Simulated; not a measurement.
# Pt, PBE: a self-consistent calculation at fixed positions

Program: an electronic-structure code (development build), plane waves with its own PAW datasets. The system is an isolated atom, molecule or cluster in a periodic box.

## Input

Lengths are in Å, energies in eV and positions fractional. Keys for the starting density, mixing and convergence are left out.

```yaml
crystal:
  lattice:
    - [8.489488, 0.0, 0.0]
    - [0.0, 8.63939, 0.0]
    - [0.0, 0.0, 9.784022]
  atoms:
    - { symbol: Pt, position: [0.659618, 0.032182, 0.76656] }
kpoints:
  mp_grid: { grid: [1, 1, 1], shift: [0.0, 0.0, 0.0] }
magnetization:
  spin_polarized: false
scf:
  occupations: { method: cold, width: 0.2565 }
  lower_state_search: "off"
hamiltonian:
  pseudopotentials: { kind: paw }
  xc: pbe
basis:
  ecutwfc: 420
```

## Result

- Free energy: -12517.0508 eV per cell, -12517.0508 eV per atom (its zero depends on the PAW datasets)
- Energy extrapolated to zero smearing: -12517.0404 eV per cell
- Valence electrons: 18
- k-points at the start of the run: 1
- Spin: not polarised

Electrons near each atom are the smooth valence density's integral over a sphere (radii in Å: Pt 1.40). The spheres may overlap, only waves up to 11 Å⁻¹ are summed, and the values aren't ionic charges.

| Atom | Electrons |
|---|---|
| Pt 1 | 16.50 |

Long-wave Fourier components of the smooth valence density, as its integral over the cell times exp(-iG·r), in electrons:

| h k l | d, Å | Re | Im |
|---|---|---|---|
| 0 0 1 | 9.784 | 1.77 | 17.0 |
| 0 1 0 | 8.639 | 16.5 | -3.38 |
| 1 0 0 | 8.489 | -9.02 | 14.1 |
| 0 1 1 | 6.476 | 4.81 | 15.2 |
| 0 1 -1 | 6.476 | -1.57 | -15.9 |
| 1 0 1 | 6.412 | -14.3 | -7.13 |
| 1 0 -1 | 6.412 | 12.5 | 9.92 |
| 1 1 0 | 6.055 | -5.62 | 14.7 |
| 1 -1 0 | 6.055 | -10.9 | 11.3 |
| 1 1 1 | 5.149 | -14.5 | -3.87 |
| 1 1 -1 | 5.149 | 13.3 | 6.77 |
| 1 -1 1 | 5.149 | -11.8 | -9.24 |
| 1 -1 -1 | 5.149 | 9.60 | 11.5 |
| 0 0 2 | 4.892 | -14.4 | 3.03 |

This state isn't known to be the ground state.
